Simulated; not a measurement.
# Sb12Ti6, PBE: a self-consistent calculation at fixed positions

Program: an electronic-structure code (development build), plane waves with its own PAW datasets. The cell is a slab in vacuum. It was generated, and needn't be a real material.

## Input

Lengths are in Å, energies in eV and positions fractional. Keys for the starting density, mixing and convergence are left out.

```yaml
crystal:
  lattice:
    - [8.916446, 0.0, 0.0]
    - [-0.535907, -5.465627, 0.0]
    - [0.0, 0.0, 15.823282]
  atoms:
    - { symbol: Sb, position: [0.426561, 0.482895, 0.071837] }
    - { symbol: Sb, position: [0.890147, 0.104065, 0.245827] }
    - { symbol: Sb, position: [0.375188, 0.732267, 0.413282] }
    - { symbol: Sb, position: [0.662217, 0.03717, 0.05347] }
    - { symbol: Sb, position: [0.133935, 0.644228, 0.223603] }
    - { symbol: Sb, position: [0.618907, 0.27679, 0.392517] }
    - { symbol: Sb, position: [0.066161, 0.13347, 0.09023] }
    - { symbol: Sb, position: [0.533841, 0.768869, 0.266481] }
    - { symbol: Sb, position: [0.016903, 0.425855, 0.432529] }
    - { symbol: Sb, position: [0.807818, 0.59544, 0.104643] }
    - { symbol: Sb, position: [0.298805, 0.234471, 0.282634] }
    - { symbol: Sb, position: [0.778914, 0.854209, 0.452387] }
    - { symbol: Ti, position: [0.354135, 0.960964, 0.125701] }
    - { symbol: Ti, position: [0.835774, 0.589387, 0.29905] }
    - { symbol: Ti, position: [0.31151, 0.240599, 0.463027] }
    - { symbol: Ti, position: [0.11822, 0.654199, 0.039053] }
    - { symbol: Ti, position: [0.601768, 0.296633, 0.210101] }
    - { symbol: Ti, position: [0.07751, 0.921693, 0.378339] }
kpoints:
  mp_grid: { grid: [2, 4, 1], shift: [0.0, 0.0, 0.0] }
magnetization:
  spin_polarized: false
scf:
  occupations: { method: fermi_dirac }
  lower_state_search: "off"
hamiltonian:
  pseudopotentials: { kind: paw }
  xc: pbe
basis:
  ecutwfc: 420
```

## Result

- Free energy: -92812.3321 eV per cell, -5156.2407 eV per atom (its zero depends on the PAW datasets)
- Energy extrapolated to zero smearing: -92812.1022 eV per cell
- Valence electrons: 252
- k-points at the start of the run: 6
- Spin: not polarised

Electrons near each atom are the smooth valence density's integral over a sphere (radii in Å: Sb 1.40, Ti 1.40). The spheres may overlap, only waves up to 11 Å⁻¹ are summed, and the values aren't ionic charges.

| Atom | Electrons |
|---|---|
| Sb 1 | 13.07 |
| Sb 2 | 13.13 |
| Sb 3 | 13.17 |
| Sb 4 | 13.02 |
| Sb 5 | 13.12 |
| Sb 6 | 13.09 |
| Sb 7 | 13.13 |
| Sb 8 | 13.16 |
| Sb 9 | 13.10 |
| Sb 10 | 13.06 |
| Sb 11 | 13.14 |
| Sb 12 | 13.04 |
| Ti 13 | 10.78 |
| Ti 14 | 10.89 |
| Ti 15 | 10.68 |
| Ti 16 | 10.65 |
| Ti 17 | 10.89 |
| Ti 18 | 10.81 |

Long-wave Fourier components of the smooth valence density, as its integral over the cell times exp(-iG·r), in electrons:

| h k l | d, Å | Re | Im |
|---|---|---|---|
| 0 0 1 | 15.823 | -2.93 | -158 |
| 1 0 0 | 8.874 | 0.23 | -2.43 |
| 0 0 2 | 7.912 | 6.78 | 2.46 |
| 1 0 1 | 7.740 | -1.74 | 1.27 |
| 1 0 -1 | 7.740 | -2.20 | -0.60 |
| 1 0 2 | 5.905 | 2.06 | -3.44 |
| 1 0 -2 | 5.905 | 2.48 | -6.08 |
| 0 1 0 | 5.466 | -2.18 | 1.31 |
| 0 0 3 | 5.274 | 2.05 | -60.3 |
| 0 1 1 | 5.166 | -0.24 | 4.55 |
| 0 1 -1 | 5.166 | 0.02 | 1.01 |
| 1 -1 0 | 4.871 | 0.05 | -3.74 |
| 1 -1 1 | 4.655 | -15.8 | 0.79 |
| 1 -1 -1 | 4.655 | 0.70 | -1.94 |

This state isn't known to be the ground state.
